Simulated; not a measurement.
# Cu4S8Ho4, PBEsol: a self-consistent calculation at fixed positions

Program: an electronic-structure code (development build), plane waves with its own PAW datasets. The cell is a known structure type with other elements put in, at an estimated volume. It was generated, and needn't be a real material.

## Input

Lengths are in Å, energies in eV and positions fractional. Keys for the starting density, mixing and convergence are left out.

```yaml
crystal:
  lattice:
    - [13.278307, 0.0, 0.0]
    - [0.0, 3.929502, 0.0]
    - [0.0, 0.0, 6.209111]
  atoms:
    - { symbol: Cu, position: [0.4465, 0.25, 0.3919] }
    - { symbol: Cu, position: [0.0535, 0.75, 0.8919] }
    - { symbol: Cu, position: [0.9465, 0.25, 0.1081] }
    - { symbol: Cu, position: [0.5535, 0.75, 0.6081] }
    - { symbol: S, position: [0.4623, 0.25, 0.7597] }
    - { symbol: S, position: [0.0377, 0.75, 0.2597] }
    - { symbol: S, position: [0.9623, 0.25, 0.7403] }
    - { symbol: S, position: [0.5377, 0.75, 0.2403] }
    - { symbol: Ho, position: [0.13488, 0.25, 0.4925] }
    - { symbol: Ho, position: [0.36512, 0.75, 0.9925] }
    - { symbol: Ho, position: [0.63488, 0.25, 0.0075] }
    - { symbol: Ho, position: [0.86512, 0.75, 0.5075] }
    - { symbol: S, position: [0.2934, 0.25, 0.231] }
    - { symbol: S, position: [0.2066, 0.75, 0.731] }
    - { symbol: S, position: [0.7934, 0.25, 0.269] }
    - { symbol: S, position: [0.7066, 0.75, 0.769] }
kpoints:
  mp_grid: { grid: [2, 5, 3], shift: [0.5, 0.0, 0.0] }
magnetization:
  spin_polarized: false
scf:
  occupations: { method: gaussian, width: 0.2986 }
  lower_state_search: "off"
hamiltonian:
  pseudopotentials: { kind: paw }
  xc: pbesol
basis:
  ecutwfc: 420
```

## Result

- Free energy: -78278.5582 eV per cell, -4892.4099 eV per atom (its zero depends on the PAW datasets)
- Energy extrapolated to zero smearing: -78276.8729 eV per cell
- Valence electrons: 208
- k-points at the start of the run: 6
- Spin: not polarised

Electrons near each atom are the smooth valence density's integral over a sphere (radii in Å: Cu 1.40, S 1.32, Ho 1.40). The spheres may overlap, only waves up to 11 Å⁻¹ are summed, and the values aren't ionic charges.

| Atom | Electrons |
|---|---|
| Cu 1 | 18.61 |
| Cu 2 | 18.61 |
| Cu 3 | 18.61 |
| Cu 4 | 18.61 |
| S 5 | 5.44 |
| S 6 | 5.44 |
| S 7 | 5.44 |
| S 8 | 5.44 |
| Ho 9 | 18.99 |
| Ho 10 | 18.99 |
| Ho 11 | 18.99 |
| Ho 12 | 18.99 |
| S 13 | 5.44 |
| S 14 | 5.44 |
| S 15 | 5.44 |
| S 16 | 5.44 |

Long-wave Fourier components of the smooth valence density, as the integral over the cell of the density times exp(-iG·r), in electrons:

| h k l | d, Å | Re | Im |
|---|---|---|---|
| 2 0 0 | 6.639 | 46.9 | 0.00 |
| 1 0 1 | 5.625 | 1.75 | 0.00 |
| 1 0 -1 | 5.625 | 1.75 | 0.00 |
| 2 0 1 | 4.535 | 24.1 | 0.00 |
| 2 0 -1 | 4.535 | -24.1 | 0.00 |
| 3 0 1 | 3.604 | 76.2 | 0.00 |
| 3 0 -1 | 3.604 | 76.2 | 0.00 |
| 2 1 0 | 3.382 | -7.52 | 0.00 |
| 2 -1 0 | 3.382 | 7.52 | 0.00 |
| 0 1 1 | 3.320 | -40.7 | 0.00 |
| 0 1 -1 | 3.320 | 40.7 | 0.00 |
| 4 0 0 | 3.320 | -29.6 | 0.00 |
| 1 1 1 | 3.221 | 56.2 | 0.00 |
| 1 1 -1 | 3.221 | 56.2 | 0.00 |

This state isn't known to be the ground state. Spin polarisation was switched off, and a magnetic state may lie much lower.
